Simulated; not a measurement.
# Ti2K2S4, LDA: a self-consistent calculation at fixed positions

Program: an electronic-structure code (development build), plane waves with its own PAW datasets. The cell is a known structure type with other elements put in, at an estimated volume. It was generated, and needn't be a real material.

## Input

Lengths are in Å, energies in eV and positions fractional. Keys for the starting density, mixing and convergence are left out.

```yaml
crystal:
  lattice:
    - [3.57187909, 5.69274535, 0.0]
    - [3.57187909, -5.69274535, 0.0]
    - [2.16630291, 0.0, -5.03009723]
  atoms:
    - { symbol: Ti, position: [0.999, 0.001, 0.75] }
    - { symbol: Ti, position: [0.001, 0.999, 0.25] }
    - { symbol: K, position: [0.35, 0.65, 0.75] }
    - { symbol: K, position: [0.65, 0.35, 0.25] }
    - { symbol: S, position: [0.313, 0.083, 0.878] }
    - { symbol: S, position: [0.917, 0.687, 0.622] }
    - { symbol: S, position: [0.687, 0.917, 0.122] }
    - { symbol: S, position: [0.083, 0.313, 0.378] }
kpoints:
  mp_grid: { grid: [3, 3, 4], shift: [0.0, 0.0, 0.0] }
magnetization:
  spin_polarized: true
  magnetic_field: 15.07
scf:
  occupations: { method: fermi_dirac }
hamiltonian:
  pseudopotentials: { kind: paw }
  xc: lda
total_charge: 1
basis:
  ecutwfc: 420
```

## Result

- Free energy: -11387.1300 eV per cell, -1423.3912 eV per atom (its zero depends on the PAW datasets)
- Energy extrapolated to zero smearing: -11387.0802 eV per cell
- Valence electrons: 65
- k-points at the start of the run: 14
- Spin: collinear, with every site's spin moment under 0.01 μB

Electrons near each atom are the smooth valence density's integral over a sphere (radii in Å: Ti 1.40, K 1.40, S 1.32). The spheres may overlap, only waves up to 11 Å⁻¹ are summed, and the values aren't ionic charges.

| Atom | Electrons |
|---|---|
| Ti 1 | 11.31 |
| Ti 2 | 11.31 |
| K 3 | 7.79 |
| K 4 | 7.79 |
| S 5 | 5.34 |
| S 6 | 5.34 |
| S 7 | 5.34 |
| S 8 | 5.34 |

Long-wave Fourier components of the smooth valence density, as its integral over the cell times exp(-iG·r), in electrons:

| h k l | d, Å | Re | Im |
|---|---|---|---|
| 1 -1 0 | 5.693 | 18.1 | 0.00 |
| 0 1 0 | 5.685 | 16.3 | 0.00 |
| 1 0 0 | 5.685 | 16.3 | 0.00 |
| 0 1 1 | 4.638 | -5.52 | 0.00 |
| 1 0 1 | 4.638 | 5.52 | 0.00 |
| 1 -1 1 | 3.769 | -1.62 | 0.00 |
| 1 -1 -1 | 3.769 | 1.62 | 0.00 |
| 1 -2 0 | 3.285 | 23.7 | 0.00 |
| 2 -1 0 | 3.285 | 23.7 | 0.00 |
| 1 1 0 | 3.281 | 17.0 | 0.00 |
| 0 1 -1 | 3.254 | 15.9 | 0.00 |
| 1 0 -1 | 3.254 | -15.9 | 0.00 |
| 1 -2 -1 | 3.040 | 1.13 | 0.00 |
| 2 -1 1 | 3.040 | -1.13 | 0.00 |

This state isn't known to be the ground state.
